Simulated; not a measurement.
# RbK2, a composed functional: a self-consistent calculation at fixed positions

Program: an electronic-structure code (development build), plane waves with its own PAW datasets. The cell is a known structure type with other elements put in, at an estimated volume. It was generated, and needn't be a real material.

## Input

Lengths are in Å, energies in eV and positions fractional. Keys for the starting density, mixing and convergence are left out.

```yaml
crystal:
  lattice:
    - [4.512832, 0.0, 0.0]
    - [-2.256416, 3.908229, 0.0]
    - [-2.256416, 1.302743, 7.609877]
  atoms:
    - { symbol: Rb, position: [0.0, 0.0, 0.0] }
    - { symbol: K, position: [0.25, 0.75, 0.75] }
    - { symbol: K, position: [0.75, 0.25, 0.25] }
kpoints:
  mp_grid: { grid: [3, 3, 1], shift: [0, 0, 0] }
magnetization:
  spin_polarized: false
scf:
  occupations: { method: fermi_dirac }
hamiltonian:
  pseudopotentials: { kind: paw }
  xc: { exchange: pbesol, correlation: pbesol, exx: { coeff: 0.137 } }
basis:
  ecutwfc: 420
```

## Result

The hybrid ran on the mesh above. Its free energy and density were then corrected to a 5×5×3 mesh, by adding the change that a PBEsol run showed between the two meshes.

- Free energy: -6263.8765 eV per cell, -2087.9588 eV per atom (its zero depends on the PAW datasets)
- Valence electrons: 27
- k-points at the start of the run: 4
- Spin: not polarised

Electrons near each atom are the smooth valence density's integral over a sphere (radii in Å: Rb 1.40, K 1.40). The spheres may overlap, only waves up to 11 Å⁻¹ are summed, and the values aren't ionic charges.

| Atom | Electrons |
|---|---|
| Rb 1 | 7.52 |
| K 2 | 7.86 |
| K 3 | 7.86 |

Long-wave Fourier components of the smooth valence density, as its integral over the cell times exp(-iG·r), in electrons:

| h k l | d, Å | Re | Im |
|---|---|---|---|
| 0 0 1 | 7.610 | 7.68 | 0.00 |
| 1 0 0 | 3.852 | 5.15 | 0.00 |
| 1 -1 -1 | 3.852 | 5.11 | 0.00 |
| 0 1 0 | 3.852 | 5.15 | 0.00 |
| 0 0 2 | 3.805 | -6.61 | 0.00 |
| 0 1 1 | 3.697 | -6.55 | 0.00 |
| 1 0 -1 | 3.697 | -6.55 | 0.00 |
| 1 -1 0 | 3.697 | -6.55 | 0.00 |
| 1 0 1 | 3.225 | 15.1 | 0.00 |
| 1 -1 -2 | 3.225 | 15.0 | 0.00 |
| 0 1 -1 | 3.225 | 15.1 | 0.00 |
| 1 0 -2 | 2.969 | 4.12 | 0.00 |
| 0 1 2 | 2.969 | 4.12 | 0.00 |
| 1 -1 1 | 2.969 | 4.08 | 0.00 |

This state isn't known to be the ground state.
